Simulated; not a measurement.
# Ag2Na2Sb2, PBE: a self-consistent calculation at fixed positions

Program: an electronic-structure code (development build), plane waves with its own PAW datasets. The cell is a known structure type with other elements put in, then strained and with its atoms displaced. It was generated, and needn't be a real material.

## Input

Lengths are in Å, energies in eV and positions fractional. Keys for the starting density, mixing and convergence are left out.

```yaml
crystal:
  lattice:
    - [4.372569, 0.001365, 0.003172]
    - [0.001365, 4.360332, 0.018732]
    - [0.005149, 0.030408, 7.086456]
  atoms:
    - { symbol: Ag, position: [0.697385, 0.268856, 0.428387] }
    - { symbol: Ag, position: [0.308081, 0.779161, 0.49767] }
    - { symbol: Na, position: [0.251933, 0.301747, 0.161306] }
    - { symbol: Na, position: [0.802682, 0.764712, 0.805444] }
    - { symbol: Sb, position: [0.262837, 0.22011, 0.736414] }
    - { symbol: Sb, position: [0.703269, 0.718377, 0.277618] }
kpoints:
  mp_grid: { grid: [4, 4, 3], shift: [0.0, 0.5, 0.0] }
magnetization:
  spin_polarized: false
scf:
  occupations: { method: fermi_dirac }
  lower_state_search: "off"
hamiltonian:
  pseudopotentials: { kind: paw }
  xc: pbe
basis:
  ecutwfc: 420
```

## Result

- Free energy: -31121.1567 eV per cell, -5186.8594 eV per atom (its zero depends on the PAW datasets)
- Energy extrapolated to zero smearing: -31121.1167 eV per cell
- Valence electrons: 86
- k-points at the start of the run: 24
- Spin: not polarised

Electrons near each atom are the smooth valence density's integral over a sphere (radii in Å: Ag 1.40, Na 1.40, Sb 1.40). The spheres may overlap, only waves up to 11 Å⁻¹ are summed, and the values aren't ionic charges.

| Atom | Electrons |
|---|---|
| Ag 1 | 18.50 |
| Ag 2 | 18.41 |
| Na 3 | 8.40 |
| Na 4 | 8.34 |
| Sb 5 | 13.18 |
| Sb 6 | 13.66 |

Long-wave Fourier components of the smooth valence density, as its integral over the cell times exp(-iG·r), in electrons:

| h k l | d, Å | Re | Im |
|---|---|---|---|
| 0 0 1 | 7.086 | -29.5 | -6.96 |
| 1 0 0 | 4.373 | -12.4 | -0.66 |
| 0 1 0 | 4.360 | -0.85 | 0.17 |
| 0 1 1 | 3.728 | -0.11 | 3.91 |
| 1 0 1 | 3.724 | 24.1 | 5.43 |
| 1 0 -1 | 3.719 | -2.72 | -7.62 |
| 0 1 -1 | 3.699 | -3.57 | -10.6 |
| 0 0 2 | 3.543 | -5.30 | 11.3 |
| 1 1 0 | 3.088 | -5.96 | -4.33 |
| 1 -1 0 | 3.087 | 6.51 | -4.34 |
| 1 1 1 | 2.839 | -26.9 | 0.19 |
| 1 -1 -1 | 2.835 | 21.0 | -2.29 |
| 1 -1 1 | 2.825 | 28.7 | 8.53 |
| 1 1 -1 | 2.824 | -21.4 | 13.5 |

This state isn't known to be the ground state.
